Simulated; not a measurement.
# BrLuO4Bi2, PBEsol with spin-orbit coupling: a self-consistent calculation at fixed positions

Program: an electronic-structure code (development build), plane waves with its own PAW datasets. The cell is a known structure type with other elements put in, at an estimated volume. It was generated, and needn't be a real material.

## Input

Lengths are in Å, energies in eV and positions fractional. Keys for the starting density, mixing and convergence are left out.

```yaml
crystal:
  lattice:
    - [3.883481, 0.0, 0.0]
    - [0.0, 3.883481, 0.0]
    - [0.0, 0.0, 8.995635]
  atoms:
    - { symbol: Br, position: [0.0, 0.0, 0.5] }
    - { symbol: Lu, position: [0.0, 0.0, 0.0] }
    - { symbol: O, position: [0.5, 0.0, 0.848] }
    - { symbol: O, position: [0.0, 0.5, 0.848] }
    - { symbol: O, position: [0.5, 0.0, 0.152] }
    - { symbol: O, position: [0.0, 0.5, 0.152] }
    - { symbol: Bi, position: [0.5, 0.5, 0.7193] }
    - { symbol: Bi, position: [0.5, 0.5, 0.2807] }
kpoints:
  mp_grid: { grid: [5, 5, 2], shift: [0.0, 0.0, 0.5] }
magnetization:
  noncollinear: true
  spin_orbit: true
scf:
  occupations: { method: fermi_dirac }
hamiltonian:
  pseudopotentials: { kind: paw_fr }
  xc: pbesol
basis:
  ecutwfc: 420
```

## Result

- Free energy: -44179.2319 eV per cell, -5522.4040 eV per atom (its zero depends on the PAW datasets)
- Energy extrapolated to zero smearing: -44179.2317 eV per cell
- Valence electrons: 86
- k-points at the start of the run: 6
- Spin: spinor wavefunctions, with every site's spin moment under 0.01 μB

Electrons near each atom are the smooth valence density's integral over a sphere (radii in Å: Br 1.40, Lu 1.40, O 0.95, Bi 1.40). The spheres may overlap, only waves up to 11 Å⁻¹ are summed, and the values aren't ionic charges.

| Atom | Electrons |
|---|---|
| Br 1 | 6.06 |
| Lu 2 | 22.88 |
| O 3 | 5.64 |
| O 4 | 5.64 |
| O 5 | 5.64 |
| O 6 | 5.64 |
| Bi 7 | 12.75 |
| Bi 8 | 12.75 |

Long-wave Fourier components of the smooth valence density, as its integral over the cell times exp(-iG·r), in electrons:

| h k l | d, Å | Re | Im |
|---|---|---|---|
| 0 0 1 | 8.996 | 25.5 | 0.00 |
| 0 0 2 | 4.498 | -1.78 | 0.00 |
| 0 1 0 | 3.884 | 4.11 | 0.00 |
| 1 0 0 | 3.884 | 4.11 | 0.00 |
| 0 1 1 | 3.565 | 18.7 | 0.00 |
| 0 1 -1 | 3.565 | 18.7 | 0.00 |
| 1 0 1 | 3.565 | 18.7 | 0.00 |
| 1 0 -1 | 3.565 | 18.7 | 0.00 |
| 0 0 3 | 2.998 | 5.65 | 0.00 |
| 0 1 2 | 2.939 | 33.9 | 0.00 |
| 0 1 -2 | 2.939 | 33.9 | 0.00 |
| 1 0 2 | 2.939 | 33.9 | 0.00 |
| 1 0 -2 | 2.939 | 33.9 | 0.00 |
| 1 1 0 | 2.746 | 16.0 | 0.00 |

This state isn't known to be the ground state.
